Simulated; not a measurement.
# VF6Cs2Tl, r2SCAN: a self-consistent calculation at fixed positions

Program: an electronic-structure code (development build), plane waves with its own PAW datasets. The cell is strained, with displaced atoms. It was generated, and needn't be a real material.

## Input

Lengths are in Å, energies in eV and positions fractional. Keys for the starting density, mixing and convergence are left out.

```yaml
crystal:
  lattice:
    - [0.20097, 4.699303, 4.55948]
    - [4.507374, 0.115297, 4.645153]
    - [4.485572, 4.763174, 0.137099]
  atoms:
    - { symbol: V, position: [0.06804, 0.998965, 0.984866] }
    - { symbol: F, position: [0.789506, 0.249515, 0.225607] }
    - { symbol: F, position: [0.290372, 0.71833, 0.181721] }
    - { symbol: F, position: [0.19278, 0.757002, 0.814411] }
    - { symbol: F, position: [0.776218, 0.220676, 0.804563] }
    - { symbol: F, position: [0.224255, 0.224182, 0.746569] }
    - { symbol: F, position: [0.875764, 0.770282, 0.21533] }
    - { symbol: Cs, position: [0.227827, 0.244942, 0.250664] }
    - { symbol: Cs, position: [0.748539, 0.734763, 0.768937] }
    - { symbol: Tl, position: [0.533864, 0.481253, 0.512868] }
kpoints:
  mp_grid: { grid: [4, 4, 4], shift: [0.5, 0.5, 0.0] }
magnetization:
  spin_polarized: false
scf:
  occupations: { method: fermi_dirac }
  lower_state_search: "off"
hamiltonian:
  pseudopotentials: { kind: paw }
  xc: r2scan
total_charge: 1
basis:
  ecutwfc: 500
```

## Result

- Free energy: -30621.6790 eV per cell, -3062.1679 eV per atom (its zero depends on the PAW datasets)
- Energy extrapolated to zero smearing: -30621.5816 eV per cell
- Valence electrons: 85
- k-points at the start of the run: 32
- Spin: not polarised

Electrons near each atom are the smooth valence density's integral over a sphere (radii in Å: V 1.40, F 0.96, Cs 1.40, Tl 1.40). The spheres may overlap, only waves up to 11 Å⁻¹ are summed, and the values aren't ionic charges.

| Atom | Electrons |
|---|---|
| V 1 | 12.67 |
| F 2 | 6.69 |
| F 3 | 6.68 |
| F 4 | 6.69 |
| F 5 | 6.66 |
| F 6 | 6.74 |
| F 7 | 6.70 |
| Cs 8 | 6.67 |
| Cs 9 | 6.68 |
| Tl 10 | 11.16 |

Long-wave Fourier components of the smooth valence density, as its integral over the cell times exp(-iG·r), in electrons:

| h k l | d, Å | Re | Im |
|---|---|---|---|
| 1 1 1 | 5.408 | 9.80 | -2.58 |
| 0 1 0 | 5.230 | 2.14 | -1.07 |
| 0 0 1 | 5.189 | 10.8 | 1.63 |
| 1 0 0 | 5.090 | 9.44 | -3.48 |
| 1 0 1 | 4.671 | 20.3 | -7.39 |
| 1 1 0 | 4.529 | 23.2 | -3.17 |
| 0 1 1 | 4.389 | 20.7 | 7.46 |
| 2 1 1 | 3.267 | 14.7 | -3.04 |
| 1 1 2 | 3.263 | 13.6 | -2.58 |
| 0 1 -1 | 3.236 | 12.1 | 2.28 |
| 1 2 1 | 3.233 | 12.6 | 2.89 |
| 1 -1 0 | 3.138 | 9.88 | -5.59 |
| 1 0 -1 | 3.077 | 12.6 | -4.41 |
| 2 1 2 | 2.845 | 2.11 | -3.72 |

This state isn't known to be the ground state.
